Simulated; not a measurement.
# NaZn4As3, PBEsol: a self-consistent calculation at fixed positions

Program: an electronic-structure code (development build), plane waves with its own PAW datasets. The cell is strained, with displaced atoms. It was generated, and needn't be a real material.

## Input

Lengths are in Å, energies in eV and positions fractional. Keys for the starting density, mixing and convergence are left out.

```yaml
crystal:
  lattice:
    - [1.977507, 3.500006, 0.003019]
    - [-2.015945, 3.522199, 0.001834]
    - [0.015926, -2.333375, 10.766089]
  atoms:
    - { symbol: Na, position: [0.549037, 0.488714, 0.517595] }
    - { symbol: Zn, position: [0.127785, 0.086217, 0.250872] }
    - { symbol: Zn, position: [0.858434, 0.981981, 0.746842] }
    - { symbol: Zn, position: [0.268702, 0.38174, 0.896134] }
    - { symbol: Zn, position: [0.627203, 0.704485, 0.078941] }
    - { symbol: As, position: [0.245307, 0.205868, 0.688506] }
    - { symbol: As, position: [0.744193, 0.79312, 0.304336] }
    - { symbol: As, position: [0.982079, 0.013913, 0.999306] }
kpoints:
  mp_grid: { grid: [5, 5, 2], shift: [0.5, 0.0, 0.0] }
magnetization:
  spin_polarized: false
scf:
  occupations: { method: methfessel_paxton, width: 0.0167 }
  lower_state_search: "off"
hamiltonian:
  pseudopotentials: { kind: paw }
  xc: pbesol
basis:
  ecutwfc: 420
```

## Result

- Free energy: -29038.9794 eV per cell, -3629.8724 eV per atom (its zero depends on the PAW datasets)
- Energy extrapolated to zero smearing: -29038.9795 eV per cell
- Valence electrons: 102
- k-points at the start of the run: 26
- Spin: not polarised

Electrons near each atom are the smooth valence density's integral over a sphere (radii in Å: Na 1.40, Zn 1.40, As 1.40). The spheres may overlap, only waves up to 11 Å⁻¹ are summed, and the values aren't ionic charges.

| Atom | Electrons |
|---|---|
| Na 1 | 8.27 |
| Zn 2 | 11.59 |
| Zn 3 | 11.61 |
| Zn 4 | 11.53 |
| Zn 5 | 11.52 |
| As 6 | 14.50 |
| As 7 | 14.36 |
| As 8 | 14.39 |

Long-wave Fourier components of the smooth valence density, as its integral over the cell times exp(-iG·r), in electrons:

| h k l | d, Å | Re | Im |
|---|---|---|---|
| 0 0 1 | 10.768 | 14.6 | 2.28 |
| 0 0 2 | 5.384 | -11.4 | -1.46 |
| 0 0 3 | 3.589 | 22.5 | 3.19 |
| 1 1 -1 | 3.490 | 22.6 | -1.77 |
| 0 1 0 | 3.468 | 17.5 | -2.50 |
| 1 0 0 | 3.436 | 8.73 | 1.35 |
| 1 1 0 | 3.432 | -6.28 | -3.87 |
| 0 1 -1 | 3.409 | -13.9 | 5.05 |
| 1 0 -1 | 3.378 | -4.22 | -3.70 |
| 1 1 -2 | 3.218 | 38.8 | 0.22 |
| 0 1 1 | 3.202 | 28.8 | 0.46 |
| 1 0 1 | 3.178 | 25.1 | -0.22 |
| 1 1 1 | 3.087 | -14.9 | 3.79 |
| 0 1 -2 | 3.069 | -18.4 | 7.39 |

This state isn't known to be the ground state.
